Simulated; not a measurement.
# CaF6OSe, a composed functional: a self-consistent calculation at fixed positions

Program: an electronic-structure code (development build), plane waves with its own PAW datasets. The cell is a crystal's, with a point defect. It was generated, and needn't be a real material.

## Input

Lengths are in Å, energies in eV and positions fractional. Keys for the starting density, mixing and convergence are left out.

```yaml
crystal:
  lattice:
    - [2.761859, 4.778033, -0.06724]
    - [-2.756353, 4.774854, -0.017031]
    - [-2.805236, 1.544964, 5.120851]
  atoms:
    - { symbol: Ca, position: [0.485341, 0.023729, 0.484221] }
    - { symbol: F, position: [0.26192, 0.836694, 0.804053] }
    - { symbol: F, position: [0.890044, 0.453251, 0.800627] }
    - { symbol: F, position: [0.661017, 0.091489, 0.792927] }
    - { symbol: F, position: [0.74059, 0.161118, 0.224763] }
    - { symbol: F, position: [0.107637, 0.529136, 0.229086] }
    - { symbol: F, position: [0.334812, 0.905866, 0.20893] }
    - { symbol: O, position: [0.000275, 0.007556, 0.997285] }
    - { symbol: Se, position: [0.32479, 0.305503, 0.913525] }
kpoints:
  mp_grid: { grid: [2, 3, 2], shift: [0, 0, 0] }
magnetization:
  spin_polarized: false
scf:
  occupations: { method: fermi_dirac, width: 0.017 }
hamiltonian:
  pseudopotentials: { kind: paw }
  xc:
    exchange: pbe
    correlation: pbe
    exx: { coeff: 0.364, omega: 0.282 }
total_charge: 1
basis:
  ecutwfc: 420
```

## Result

The hybrid ran on the mesh above. Its free energy and density were then corrected to a 4×5×4 mesh, by adding the change that a PBE run showed between the two meshes.

- Free energy: -12692.1157 eV per cell, -1410.2351 eV per atom (its zero depends on the PAW datasets)
- Valence electrons: 73
- k-points at the start of the run: 8
- Spin: not polarised

Electrons near each atom are the smooth valence density's integral over a sphere (radii in Å: Ca 1.40, F 0.96, O 0.95, Se 1.40). The spheres may overlap, only waves up to 11 Å⁻¹ are summed, and the values aren't ionic charges.

| Atom | Electrons |
|---|---|
| Ca 1 | 8.44 |
| F 2 | 6.60 |
| F 3 | 6.62 |
| F 4 | 6.62 |
| F 5 | 6.59 |
| F 6 | 6.60 |
| F 7 | 6.59 |
| O 8 | 4.94 |
| Se 9 | 14.20 |

Long-wave Fourier components of the smooth valence density, as its integral over the cell times exp(-iG·r), in electrons:

| h k l | d, Å | Re | Im |
|---|---|---|---|
| 0 0 1 | 5.109 | 18.2 | 5.30 |
| 1 1 0 | 4.583 | -7.70 | 8.97 |
| 0 1 1 | 4.569 | 0.78 | -11.2 |
| 1 0 0 | 4.531 | -5.50 | -11.9 |
| 1 0 -1 | 4.101 | 7.09 | -6.40 |
| 0 1 0 | 4.040 | 12.0 | -13.2 |
| 1 1 1 | 4.021 | 5.69 | 2.22 |
| 1 1 -1 | 3.015 | 4.05 | 7.43 |
| 0 1 2 | 2.999 | 12.9 | -7.18 |
| 1 0 1 | 2.954 | 5.38 | -9.87 |
| 2 1 0 | 2.759 | 3.41 | 2.48 |
| 1 -1 -1 | 2.759 | 5.41 | -5.99 |
| 1 2 1 | 2.757 | -1.45 | 7.05 |
| 1 0 -2 | 2.610 | -10.6 | -0.99 |

This state isn't known to be the ground state.
